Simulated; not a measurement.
# Os2Ge2S2, PBE +U with spin-orbit coupling: a self-consistent calculation at fixed positions

Program: an electronic-structure code (development build), plane waves with its own PAW datasets. The cell is a known structure type with other elements put in, then strained and with its atoms displaced. It was generated, and needn't be a real material.

## Input

Lengths are in Å, energies in eV and positions fractional. Keys for the starting density, mixing and convergence are left out.

```yaml
crystal:
  lattice:
    - [4.596289, 0.003674, -0.008959]
    - [0.004412, 5.531304, -0.00982]
    - [-0.006634, -0.006054, 3.392345]
  atoms:
    - { symbol: Os, position: [0.298202, 0.010213, 0.005556], spin: 2, spin_axis: [-0.00196, -0.00178, 1.0] }
    - { symbol: Os, position: [0.736386, 0.506689, 0.491487], spin: 2, spin_axis: [-0.00196, -0.00178, 1.0] }
    - { symbol: Ge, position: [0.057805, 0.378191, 0.007447] }
    - { symbol: Ge, position: [0.962114, 0.859082, 0.489579] }
    - { symbol: S, position: [0.461973, 0.654142, 0.959645] }
    - { symbol: S, position: [0.558431, 0.126346, 0.47385] }
kpoints:
  mp_grid: { grid: [4, 3, 5], shift: [0.5, 0.5, 0.0] }
magnetization:
  noncollinear: true
  spin_orbit: true
scf:
  occupations: { method: fermi_dirac }
hamiltonian:
  pseudopotentials: { kind: paw_fr }
  xc: pbe
  hubbard:
    projectors: all-electron-ortho-atomic
    sites: [{ species: Os, l: d, u_eff: 1.96 }]
basis:
  ecutwfc: 420
```

## Result

- Free energy: -33215.3862 eV per cell, -5535.8977 eV per atom (its zero depends on the PAW datasets)
- Energy extrapolated to zero smearing: -33215.3370 eV per cell
- Valence electrons: 72
- k-points at the start of the run: 60
- Spin: spinor wavefunctions, with every site's spin moment under 0.01 μB

Electrons near each atom are the smooth valence density's integral over a sphere (radii in Å: Os 1.40, Ge 1.40, S 1.32). The spheres may overlap, only waves up to 11 Å⁻¹ are summed, and the values aren't ionic charges.

| Atom | Electrons |
|---|---|
| Os 1 | 15.92 |
| Os 2 | 15.74 |
| Ge 3 | 13.58 |
| Ge 4 | 13.62 |
| S 5 | 6.15 |
| S 6 | 6.19 |

Eigenvalues of the Hubbard occupation matrices (spin and orbital together):

- Os 1 5d: 0.60 0.60 0.63 0.63 0.74 0.74 0.83 0.83 0.86 0.86
- Os 2 5d: 0.60 0.60 0.64 0.64 0.72 0.72 0.84 0.84 0.86 0.86

Long-wave Fourier components of the smooth valence density, as its integral over the cell times exp(-iG·r), in electrons:

| h k l | d, Å | Re | Im |
|---|---|---|---|
| 0 1 0 | 5.531 | -0.48 | 1.21 |
| 1 0 0 | 4.596 | 9.60 | -0.36 |
| 1 1 0 | 3.538 | -7.45 | -14.3 |
| 1 -1 0 | 3.532 | 0.97 | -15.9 |
| 0 0 1 | 3.392 | -0.06 | -1.81 |
| 0 1 -1 | 2.896 | 2.48 | -10.6 |
| 0 1 1 | 2.887 | 1.26 | -11.7 |
| 0 2 0 | 2.766 | 14.3 | 12.1 |
| 1 0 -1 | 2.735 | -2.57 | -21.8 |
| 1 0 1 | 2.724 | -1.79 | -23.9 |
| 1 1 -1 | 2.455 | -12.6 | -13.8 |
| 1 -1 -1 | 2.448 | -9.74 | 14.9 |
| 1 -1 1 | 2.446 | -12.0 | 15.3 |
| 1 1 1 | 2.442 | -12.1 | -12.5 |

This state isn't known to be the ground state.
